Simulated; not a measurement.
# La2NiO4, r2SCAN: a self-consistent calculation at fixed positions

Program: an electronic-structure code (development build), plane waves with its own PAW datasets. The cell matches entry 1533571 of the Crystallography Open Database, at 0.969 times its volume per atom.

## Input

Lengths are in Å, energies in eV and positions fractional. Keys for the starting density, mixing and convergence are left out.

```yaml
crystal:
  lattice:
    - [-1.92160325, 1.92160325, 6.3089911]
    - [1.92160325, -1.92160325, 6.3089911]
    - [1.92160325, 1.92160325, -6.3089911]
  atoms:
    - { symbol: La, position: [0.3618, 0.3618, 0.0] }
    - { symbol: La, position: [0.6382, 0.6382, 0.0] }
    - { symbol: Ni, position: [0.0, 0.0, 0.0] }
    - { symbol: O, position: [0.5, 0.0, 0.5] }
    - { symbol: O, position: [0.0, 0.5, 0.5] }
    - { symbol: O, position: [0.175, 0.175, 0.0] }
    - { symbol: O, position: [0.825, 0.825, 0.0] }
kpoints:
  mp_grid: { grid: [5, 5, 7], shift: [0.5, 0.5, 0.5] }
magnetization:
  spin_polarized: true
scf:
  occupations: { method: fermi_dirac }
hamiltonian:
  pseudopotentials: { kind: paw }
  xc: r2scan
basis:
  ecutwfc: 500
```

## Result

- Free energy: -20659.0989 eV per cell, -2951.2998 eV per atom (its zero depends on the PAW datasets)
- Energy extrapolated to zero smearing: -20659.0911 eV per cell
- Valence electrons: 64
- k-points at the start of the run: 54
- Spin: collinear
- Total spin moment of the cell: about 1.9 μB

Electrons near each atom are the smooth valence density's integral over a sphere (radii in Å: La 1.40, Ni 1.38, O 0.95). The spheres may overlap, only waves up to 11 Å⁻¹ are summed, and the values aren't ionic charges. The spin moments are the program's own, from other spheres that don't overlap.

| Atom | Electrons | Spin moment, μB |
|---|---|---|
| La 1 | 8.21 | 0.00 |
| La 2 | 8.21 | 0.00 |
| Ni 3 | 18.29 | 1.57 |
| O 4 | 5.80 | 0.09 |
| O 5 | 5.80 | 0.09 |
| O 6 | 5.67 | 0.07 |
| O 7 | 5.67 | 0.07 |

Long-wave Fourier components of the smooth valence density, as its integral over the cell times exp(-iG·r), in electrons:

| h k l | d, Å | Re | Im |
|---|---|---|---|
| 1 1 -1 | 6.309 | 18.6 | 0.00 |
| 0 1 0 | 3.676 | 12.3 | 0.00 |
| 1 0 -1 | 3.676 | 12.3 | 0.00 |
| 0 1 -1 | 3.676 | 12.3 | 0.00 |
| 1 0 0 | 3.676 | 12.3 | 0.00 |
| 2 2 -2 | 3.155 | 12.1 | 0.00 |
| 1 2 -1 | 2.837 | 10.7 | 0.00 |
| 1 2 -2 | 2.837 | 10.7 | 0.00 |
| 2 1 -2 | 2.837 | 10.7 | 0.00 |
| 2 1 -1 | 2.837 | 10.7 | 0.00 |
| 1 -1 0 | 2.718 | 19.6 | 0.00 |
| 0 0 1 | 2.718 | 19.6 | 0.00 |
| 0 2 -1 | 2.496 | -1.32 | 0.00 |
| 2 0 -1 | 2.496 | -1.32 | 0.00 |

This state isn't known to be the ground state.
